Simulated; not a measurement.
# Gd6Ge2O6, r2SCAN: a self-consistent calculation at fixed positions

Program: an electronic-structure code (development build), plane waves with its own PAW datasets. The cell is a known structure type with other elements put in, then strained and with its atoms displaced. It was generated, and needn't be a real material.

## Input

Lengths are in Å, energies in eV and positions fractional. Keys for the starting density, mixing and convergence are left out.

```yaml
crystal:
  lattice:
    - [-0.143107, 3.929726, -0.025075]
    - [6.618955, -2.208546, -0.001074]
    - [-1.02349, 2.068319, -10.192213]
  atoms:
    - { symbol: Gd, position: [0.15811, 0.760027, 0.583819] }
    - { symbol: Gd, position: [0.865543, 0.211229, 0.444296] }
    - { symbol: Gd, position: [0.462433, 0.91506, 0.211496] }
    - { symbol: Gd, position: [0.700153, 0.120546, 0.816869] }
    - { symbol: Gd, position: [0.846912, 0.626695, 0.894164] }
    - { symbol: Gd, position: [0.175897, 0.403988, 0.111693] }
    - { symbol: Ge, position: [0.4097, 0.458588, 0.663553] }
    - { symbol: Ge, position: [0.590272, 0.569442, 0.337212] }
    - { symbol: O, position: [0.304849, 0.074071, 0.420867] }
    - { symbol: O, position: [0.670859, 0.933432, 0.61176] }
    - { symbol: O, position: [0.324457, 0.671757, 0.02604] }
    - { symbol: O, position: [0.676259, 0.328811, 0.985] }
    - { symbol: O, position: [0.000392, 0.093707, 0.185231] }
    - { symbol: O, position: [0.089046, 0.984484, 0.800893] }
kpoints:
  mp_grid: { grid: [5, 3, 2], shift: [0.5, 0.0, 0.0] }
magnetization:
  spin_polarized: false
scf:
  occupations: { method: fermi_dirac, width: 0.033 }
  lower_state_search: standard
hamiltonian:
  pseudopotentials: { kind: paw }
  xc: r2scan
basis:
  ecutwfc: 500
```

## Result

- Free energy: -68064.7157 eV per cell, -4861.7654 eV per atom (its zero depends on the PAW datasets)
- Energy extrapolated to zero smearing: -68064.6757 eV per cell
- Valence electrons: 172
- k-points at the start of the run: 16
- Spin: not polarised

Electrons near each atom are the smooth valence density's integral over a sphere (radii in Å: Gd 1.40, Ge 1.40, O 0.95). The spheres may overlap, only waves up to 11 Å⁻¹ are summed, and the values aren't ionic charges.

| Atom | Electrons |
|---|---|
| Gd 1 | 15.99 |
| Gd 2 | 15.94 |
| Gd 3 | 16.02 |
| Gd 4 | 16.15 |
| Gd 5 | 15.91 |
| Gd 6 | 16.08 |
| Ge 7 | 12.84 |
| Ge 8 | 12.77 |
| O 9 | 5.72 |
| O 10 | 5.73 |
| O 11 | 5.77 |
| O 12 | 5.77 |
| O 13 | 5.74 |
| O 14 | 5.73 |

Long-wave Fourier components of the smooth valence density, as its integral over the cell times exp(-iG·r), in electrons:

| h k l | d, Å | Re | Im |
|---|---|---|---|
| 0 0 1 | 10.181 | -1.22 | 2.06 |
| 0 1 0 | 6.508 | -2.79 | -0.83 |
| 0 1 -1 | 5.722 | -6.99 | -1.10 |
| 0 1 1 | 5.272 | -17.4 | -1.79 |
| 0 0 2 | 5.090 | -3.33 | -1.68 |
| 0 1 -2 | 4.197 | -26.8 | -7.52 |
| 0 1 2 | 3.845 | -6.02 | 2.34 |
| 1 -1 1 | 3.793 | 14.7 | -1.88 |
| 1 -1 0 | 3.739 | -11.7 | 14.0 |
| 1 0 0 | 3.632 | -5.86 | 3.67 |
| 1 0 1 | 3.615 | -8.56 | 12.0 |
| 1 -1 2 | 3.394 | 13.8 | -2.96 |
| 0 0 3 | 3.394 | -11.9 | 4.38 |
| 1 -1 -1 | 3.282 | -19.2 | 0.90 |

This state isn't known to be the ground state.
